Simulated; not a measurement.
# Ga4Y2Er, PBE: a self-consistent calculation at fixed positions

Program: an electronic-structure code (development build), plane waves with its own PAW datasets. The cell is a known structure type with other elements put in, then strained and with its atoms displaced. It was generated, and needn't be a real material.

## Input

Lengths are in Å, energies in eV and positions fractional. Keys for the starting density, mixing and convergence are left out.

```yaml
crystal:
  lattice:
    - [0.003132, 0.020147, 5.772827]
    - [3.541036, -3.652455, 2.875984]
    - [3.546853, 3.661404, -2.872144]
  atoms:
    - { symbol: Ga, position: [0.297761, 0.998927, 0.599186] }
    - { symbol: Ga, position: [0.301644, 0.397441, 0.997561] }
    - { symbol: Ga, position: [0.69474, 0.005253, 0.404724] }
    - { symbol: Ga, position: [0.707645, 0.61236, 0.007444] }
    - { symbol: "Y", position: [0.755712, 0.495892, 0.507715] }
    - { symbol: "Y", position: [0.257537, 0.499966, 0.50518] }
    - { symbol: Er, position: [0.004011, 0.001065, 0.00259] }
kpoints:
  mp_grid: { grid: [4, 4, 4], shift: [0.5, 0.0, 0.0] }
magnetization:
  spin_polarized: false
scf:
  occupations: { method: fermi_dirac }
  lower_state_search: "off"
hamiltonian:
  pseudopotentials: { kind: paw }
  xc: pbe
basis:
  ecutwfc: 420
```

## Result

- Free energy: -34918.5050 eV per cell, -4988.3579 eV per atom (its zero depends on the PAW datasets)
- Energy extrapolated to zero smearing: -34918.1607 eV per cell
- Valence electrons: 96
- k-points at the start of the run: 32
- Spin: not polarised

Electrons near each atom are the smooth valence density's integral over a sphere (radii in Å: Ga 1.40, Y 1.40, Er 1.40). The spheres may overlap, only waves up to 11 Å⁻¹ are summed, and the values aren't ionic charges.

| Atom | Electrons |
|---|---|
| Ga 1 | 12.04 |
| Ga 2 | 12.02 |
| Ga 3 | 12.04 |
| Ga 4 | 12.01 |
| Y 5 | 9.12 |
| Y 6 | 9.12 |
| Er 7 | 19.96 |

Long-wave Fourier components of the smooth valence density, as its integral over the cell times exp(-iG·r), in electrons:

| h k l | d, Å | Re | Im |
|---|---|---|---|
| 0 0 1 | 5.103 | 6.17 | 0.24 |
| 0 1 0 | 5.090 | 7.05 | -0.09 |
| 1 0 0 | 4.551 | 4.52 | -0.43 |
| 1 1 -1 | 4.521 | 3.43 | -0.10 |
| 1 1 0 | 4.478 | 3.55 | -0.16 |
| 1 0 -1 | 4.474 | 4.91 | -0.29 |
| 0 1 -1 | 3.667 | -3.14 | 1.12 |
| 0 1 1 | 3.544 | -2.98 | 0.41 |
| 2 1 -1 | 2.886 | 39.9 | -0.77 |
| 1 0 1 | 2.847 | 23.6 | -0.20 |
| 1 -1 0 | 2.841 | 22.6 | -0.45 |
| 1 1 -2 | 2.831 | 22.8 | 0.67 |
| 1 2 -1 | 2.828 | 23.7 | -1.49 |
| 1 1 1 | 2.799 | 20.6 | -0.16 |

This state isn't known to be the ground state.
